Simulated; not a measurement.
# B6Si, PBE: a self-consistent calculation at fixed positions

Program: an electronic-structure code (development build), plane waves with its own PAW datasets. The cell is a crystal's, with a point defect. It was generated, and needn't be a real material.

## Input

Lengths are in Å, energies in eV and positions fractional. Keys for the starting density, mixing and convergence are left out.

```yaml
crystal:
  lattice:
    - [4.112979, 0.004181, 0.049325]
    - [0.004181, 4.176158, 0.020056]
    - [0.049325, 0.020056, 4.230372]
  atoms:
    - { symbol: B, position: [0.19698, 0.504752, 0.524795] }
    - { symbol: Si, position: [0.490449, 0.202277, 0.486854] }
    - { symbol: B, position: [0.795223, 0.518635, 0.504371] }
    - { symbol: B, position: [0.501532, 0.792572, 0.507732] }
    - { symbol: B, position: [0.496849, 0.489224, 0.189899] }
    - { symbol: B, position: [0.506173, 0.492562, 0.784988] }
    - { symbol: B, position: [0.000623, 0.017153, 0.018867] }
kpoints:
  mp_grid: { grid: [5, 4, 4], shift: [0.0, 0.0, 0.0] }
magnetization:
  spin_polarized: false
scf:
  occupations: { method: tetrahedron }
  lower_state_search: "off"
hamiltonian:
  pseudopotentials: { kind: paw }
  xc: pbe
basis:
  ecutwfc: 420
```

## Result

- Free energy: -1561.9019 eV per cell, -223.1288 eV per atom (its zero depends on the PAW datasets)
- Valence electrons: 22
- k-points at the start of the run: 42
- Spin: not polarised

Electrons near each atom are the smooth valence density's integral over a sphere (radii in Å: B 1.15, Si 1.40). The spheres may overlap, only waves up to 11 Å⁻¹ are summed, and the values aren't ionic charges.

| Atom | Electrons |
|---|---|
| B 1 | 3.68 |
| Si 2 | 5.53 |
| B 3 | 3.72 |
| B 4 | 3.75 |
| B 5 | 3.45 |
| B 6 | 3.79 |
| B 7 | 1.83 |

Long-wave Fourier components of the smooth valence density, as its integral over the cell times exp(-iG·r), in electrons:

| h k l | d, Å | Re | Im |
|---|---|---|---|
| 0 0 1 | 4.229 | -5.41 | 0.22 |
| 0 1 0 | 4.176 | -5.37 | -0.16 |
| 1 0 0 | 4.112 | -5.23 | -0.04 |
| 0 1 1 | 2.986 | 2.22 | -1.18 |
| 1 0 1 | 2.984 | 2.07 | -0.10 |
| 0 1 -1 | 2.958 | 2.58 | -0.20 |
| 1 1 0 | 2.933 | 2.13 | -0.24 |
| 1 -1 0 | 2.927 | 2.49 | 0.12 |
| 1 0 -1 | 2.914 | 1.81 | 0.12 |
| 1 1 1 | 2.437 | 2.47 | 0.31 |
| 1 -1 1 | 2.418 | 1.92 | -0.38 |
| 1 -1 -1 | 2.396 | 2.19 | -0.28 |
| 1 1 -1 | 2.384 | 2.21 | 0.41 |
| 0 0 2 | 2.115 | 1.66 | -0.59 |

This state isn't known to be the ground state.
